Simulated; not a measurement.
# KRhSiP2, PBE: a self-consistent calculation at fixed positions

Program: an electronic-structure code (development build), plane waves with its own PAW datasets. The cell is a crystal's, with a point defect. It was generated, and needn't be a real material.

## Input

Lengths are in Å, energies in eV and positions fractional. Keys for the starting density, mixing and convergence are left out.

```yaml
crystal:
  lattice:
    - [0.035657, 3.891894, -0.07552]
    - [3.942541, 0.035657, -0.046669]
    - [2.067117, 2.090024, -6.352146]
  atoms:
    - { symbol: K, position: [0.019864, 0.040882, 0.968927] }
    - { symbol: Rh, position: [0.725978, 0.23132, 0.515954] }
    - { symbol: Si, position: [0.235468, 0.746478, 0.501905] }
    - { symbol: P, position: [0.328754, 0.338879, 0.276648] }
    - { symbol: P, position: [0.649791, 0.620126, 0.718539] }
kpoints:
  mp_grid: { grid: [5, 5, 3], shift: [0.5, 0.5, 0.0] }
magnetization:
  spin_polarized: false
scf:
  occupations: { method: fermi_dirac, width: 0.0208 }
  lower_state_search: "off"
hamiltonian:
  pseudopotentials: { kind: paw }
  xc: pbe
basis:
  ecutwfc: 420
```

## Result

- Free energy: -10089.0623 eV per cell, -2017.8125 eV per atom (its zero depends on the PAW datasets)
- Energy extrapolated to zero smearing: -10089.0602 eV per cell
- Valence electrons: 40
- k-points at the start of the run: 38
- Spin: not polarised

Electrons near each atom are the smooth valence density's integral over a sphere (radii in Å: K 1.40, Rh 1.40, Si 1.40, P 1.39). The spheres may overlap, only waves up to 11 Å⁻¹ are summed, and the values aren't ionic charges.

| Atom | Electrons |
|---|---|
| K 1 | 7.90 |
| Rh 2 | 16.55 |
| Si 3 | 3.54 |
| P 4 | 4.62 |
| P 5 | 4.85 |

Long-wave Fourier components of the smooth valence density, as its integral over the cell times exp(-iG·r), in electrons:

| h k l | d, Å | Re | Im |
|---|---|---|---|
| 0 0 1 | 6.286 | -12.0 | 3.03 |
| 0 1 1 | 3.786 | 2.40 | 10.0 |
| 1 0 1 | 3.757 | 2.60 | -10.7 |
| 0 1 0 | 3.736 | 3.91 | -12.7 |
| 1 0 0 | 3.675 | 1.43 | 9.71 |
| 0 0 2 | 3.143 | 13.2 | -0.38 |
| 1 0 2 | 2.908 | 7.88 | 11.0 |
| 0 1 2 | 2.906 | 6.76 | -8.34 |
| 0 1 -1 | 2.838 | 4.76 | 7.32 |
| 1 0 -1 | 2.797 | 9.57 | -10.3 |
| 1 1 1 | 2.793 | -3.21 | -2.02 |
| 1 -1 0 | 2.744 | -3.25 | 0.00 |
| 1 1 2 | 2.596 | 14.3 | 0.71 |
| 1 -1 1 | 2.525 | 13.5 | 0.78 |

This state isn't known to be the ground state.
